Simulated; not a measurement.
# Cs2Cl2O6, r2SCAN: a self-consistent calculation at fixed positions

Program: an electronic-structure code (development build), plane waves with its own PAW datasets. The cell is a slab in vacuum. It was generated, and needn't be a real material.

## Input

Lengths are in Å, energies in eV and positions fractional. Keys for the starting density, mixing and convergence are left out.

```yaml
crystal:
  lattice:
    - [4.645564, 0.0, 0.0]
    - [0.149663, -4.636802, 0.0]
    - [0.0, 0.0, 24.0027766]
  atoms:
    - { symbol: Cs, position: [0.009585, 0.01028, 0.3541257] }
    - { symbol: Cs, position: [0.029831, 0.039588, 0.54537261] }
    - { symbol: Cl, position: [0.492575, 0.488245, 0.44200017] }
    - { symbol: Cl, position: [0.513507, 0.521022, 0.63523679] }
    - { symbol: O, position: [0.521102, 0.536201, 0.3830465] }
    - { symbol: O, position: [0.561572, 0.56628, 0.57466456] }
    - { symbol: O, position: [0.536136, 0.180543, 0.45562395] }
    - { symbol: O, position: [0.566001, 0.206791, 0.64437331] }
    - { symbol: O, position: [0.168573, 0.547029, 0.45319338] }
    - { symbol: O, position: [0.199266, 0.57388, 0.6458743] }
kpoints:
  mp_grid: { grid: [4, 4, 1], shift: [0.5, 0.0, 0.0] }
magnetization:
  spin_polarized: false
scf:
  occupations: { method: fermi_dirac }
  lower_state_search: "off"
hamiltonian:
  pseudopotentials: { kind: paw }
  xc: r2scan
efield:
  axis: 3
  dipole_correction: true
basis:
  ecutwfc: 500
```

## Result

- Free energy: -16940.9209 eV per cell, -1694.0921 eV per atom (its zero depends on the PAW datasets)
- Energy extrapolated to zero smearing: -16940.8787 eV per cell
- Valence electrons: 68
- k-points at the start of the run: 8
- Spin: not polarised

Electrons near each atom are the smooth valence density's integral over a sphere (radii in Å: Cs 1.40, Cl 1.28, O 0.95). The spheres may overlap, only waves up to 11 Å⁻¹ are summed, and the values aren't ionic charges.

| Atom | Electrons |
|---|---|
| Cs 1 | 6.67 |
| Cs 2 | 6.68 |
| Cl 3 | 9.10 |
| Cl 4 | 8.99 |
| O 5 | 6.00 |
| O 6 | 5.92 |
| O 7 | 5.92 |
| O 8 | 5.87 |
| O 9 | 5.81 |
| O 10 | 5.85 |

Long-wave Fourier components of the smooth valence density, as its integral over the cell times exp(-iG·r), in electrons:

| h k l | d, Å | Re | Im |
|---|---|---|---|
| 0 0 1 | 24.003 | -53.4 | 3.15 |
| 0 0 2 | 12.001 | 20.0 | -2.71 |
| 0 0 3 | 8.001 | 9.75 | -2.45 |
| 0 0 4 | 6.001 | -20.1 | 9.28 |
| 0 0 5 | 4.801 | 11.9 | -12.8 |
| 1 0 0 | 4.643 | -14.9 | -4.78 |
| 0 1 0 | 4.637 | -15.3 | -4.00 |
| 1 0 1 | 4.559 | 12.6 | -1.29 |
| 1 0 -1 | 4.559 | 11.6 | 8.87 |
| 0 1 1 | 4.553 | 12.9 | -1.68 |
| 0 1 -1 | 4.553 | 11.7 | 8.39 |
| 1 0 2 | 4.330 | -4.40 | 2.48 |
| 1 0 -2 | 4.330 | -5.21 | -5.87 |
| 0 1 2 | 4.325 | -4.77 | 1.92 |

This state isn't known to be the ground state.
